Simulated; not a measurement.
# YbH3, a composed functional: a self-consistent calculation at fixed positions

Program: an electronic-structure code (development build), plane waves with its own PAW datasets. The system is an isolated atom, molecule or cluster in a periodic box.

## Input

Lengths are in Å, energies in eV and positions fractional. Keys for the starting density, mixing and convergence are left out.

```yaml
crystal:
  lattice:
    - [13.145094, 0.0, 0.0]
    - [0.0, 11.665024, 0.0]
    - [0.0, 0.0, 13.244903]
  atoms:
    - { symbol: Yb, position: [0.51349185, 0.495908341, 0.48933224], spin: 1 }
    - { symbol: H, position: [0.544415454, 0.4118561, 0.637270911] }
    - { symbol: H, position: [0.365483236, 0.5881439, 0.455434829] }
    - { symbol: H, position: [0.634516764, 0.477982506, 0.362729089] }
kpoints:
  mp_grid: { grid: [1, 1, 1], shift: [0.0, 0.0, 0.0] }
magnetization:
  spin_polarized: true
scf:
  occupations: { method: fermi_dirac }
hamiltonian:
  pseudopotentials: { kind: paw }
  xc: { exchange: r2scan, correlation: pbe }
basis:
  ecutwfc: 500
```

## Result

- Free energy: -13848.0438 eV per cell, -3462.0109 eV per atom (its zero depends on the PAW datasets)
- Energy extrapolated to zero smearing: -13847.9642 eV per cell
- Valence electrons: 27
- k-points at the start of the run: 1
- Spin: collinear
- Total spin moment of the cell: about 1.0 μB

Electrons near each atom are the smooth valence density's integral over a sphere (radii in Å: Yb 1.40, H 0.66). The spheres may overlap, only waves up to 11 Å⁻¹ are summed, and the values aren't ionic charges. The spin moments are the program's own, from other spheres that don't overlap.

| Atom | Electrons | Spin moment, μB |
|---|---|---|
| Yb 1 | 21.74 | 0.50 |
| H 2 | 0.59 | 0.11 |
| H 3 | 0.58 | 0.12 |
| H 4 | 0.57 | 0.15 |

Long-wave Fourier components of the smooth valence density, as its integral over the cell times exp(-iG·r), in electrons:

| h k l | d, Å | Re | Im |
|---|---|---|---|
| 0 0 1 | 13.245 | -25.4 | -1.86 |
| 1 0 0 | 13.145 | -25.4 | 2.25 |
| 0 1 0 | 11.665 | -25.9 | -0.76 |
| 1 0 1 | 9.330 | 24.3 | -0.37 |
| 1 0 -1 | 9.330 | 23.7 | -3.19 |
| 0 1 1 | 8.754 | 24.9 | 2.37 |
| 0 1 -1 | 8.754 | 23.8 | -1.41 |
| 1 1 0 | 8.725 | 25.3 | -1.40 |
| 1 -1 0 | 8.725 | 23.5 | -3.14 |
| 1 1 1 | 7.286 | -24.8 | -0.35 |
| 1 1 -1 | 7.286 | -23.0 | 2.78 |
| 1 -1 1 | 7.286 | -22.3 | 1.07 |
| 1 -1 -1 | 7.286 | -22.5 | 3.82 |
| 0 0 2 | 6.622 | 21.6 | 3.45 |

This state isn't known to be the ground state.
